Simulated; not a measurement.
# K4Sc4S8, r2SCAN: a self-consistent calculation at fixed positions

Program: an electronic-structure code (development build), plane waves with its own PAW datasets. The cell is a slab in vacuum. It was generated, and needn't be a real material.

## Input

Lengths are in Å, energies in eV and positions fractional. Keys for the starting density, mixing and convergence are left out.

```yaml
crystal:
  lattice:
    - [3.921263, 0.0, 0.0]
    - [-1.793354, -3.219319, 0.0]
    - [0.0, 0.0, 42.49272]
  atoms:
    - { symbol: K, position: [0.214599, 0.731339, 0.147383] }
    - { symbol: K, position: [0.450901, 0.417532, 0.324729] }
    - { symbol: K, position: [0.693901, 0.088374, 0.492729] }
    - { symbol: K, position: [0.961998, 0.820346, 0.673275] }
    - { symbol: Sc, position: [0.601939, 0.37653, 0.05906] }
    - { symbol: Sc, position: [0.832494, 0.054311, 0.237901] }
    - { symbol: Sc, position: [0.099992, 0.770714, 0.408196] }
    - { symbol: Sc, position: [0.35537, 0.498929, 0.58198] }
    - { symbol: S, position: [0.917668, 0.12838, 0.094614] }
    - { symbol: S, position: [0.121045, 0.719457, 0.267776] }
    - { symbol: S, position: [0.381382, 0.405162, 0.443155] }
    - { symbol: S, position: [0.658724, 0.187253, 0.61818] }
    - { symbol: S, position: [0.269117, 0.670019, 0.028083] }
    - { symbol: S, position: [0.533792, 0.452117, 0.198018] }
    - { symbol: S, position: [0.750866, 0.08161, 0.37321] }
    - { symbol: S, position: [0.022365, 0.810801, 0.549489] }
kpoints:
  mp_grid: { grid: [5, 6, 1], shift: [0.5, 0.0, 0.0] }
magnetization:
  spin_polarized: false
scf:
  occupations: { method: fermi_dirac }
  lower_state_search: "off"
hamiltonian:
  pseudopotentials: { kind: paw }
  xc: r2scan
basis:
  ecutwfc: 500
```

## Result

- Free energy: -22007.6927 eV per cell, -1375.4808 eV per atom (its zero depends on the PAW datasets)
- Energy extrapolated to zero smearing: -22007.6299 eV per cell
- Valence electrons: 128
- k-points at the start of the run: 16
- Spin: not polarised

Electrons near each atom are the smooth valence density's integral over a sphere (radii in Å: K 1.40, Sc 1.40, S 1.32). The spheres may overlap, only waves up to 11 Å⁻¹ are summed, and the values aren't ionic charges.

| Atom | Electrons |
|---|---|
| K 1 | 7.88 |
| K 2 | 7.88 |
| K 3 | 7.87 |
| K 4 | 7.84 |
| Sc 5 | 9.53 |
| Sc 6 | 9.48 |
| Sc 7 | 9.42 |
| Sc 8 | 9.43 |
| S 9 | 5.38 |
| S 10 | 5.48 |
| S 11 | 5.43 |
| S 12 | 5.38 |
| S 13 | 5.31 |
| S 14 | 5.33 |
| S 15 | 5.42 |
| S 16 | 5.42 |

Long-wave Fourier components of the smooth valence density, as its integral over the cell times exp(-iG·r), in electrons:

| h k l | d, Å | Re | Im |
|---|---|---|---|
| 0 0 1 | 42.493 | -27.2 | -39.6 |
| 0 0 2 | 21.246 | 10.3 | -25.5 |
| 0 0 3 | 14.164 | 6.56 | -2.56 |
| 0 0 4 | 10.623 | -7.22 | -8.33 |
| 0 0 5 | 8.498 | 9.40 | -18.3 |
| 0 0 6 | 7.082 | -14.7 | -12.1 |
| 0 0 7 | 6.070 | -1.76 | 1.97 |
| 0 0 8 | 5.312 | -7.86 | -3.10 |
| 0 0 9 | 4.721 | -1.73 | -12.2 |
| 0 0 10 | 4.249 | -4.64 | 3.89 |
| 0 0 11 | 3.863 | -25.5 | 3.10 |
| 0 0 12 | 3.541 | 18.3 | 12.2 |
| 1 0 0 | 3.426 | -0.70 | 0.24 |
| 1 0 1 | 3.414 | -2.48 | 2.77 |

This state isn't known to be the ground state.
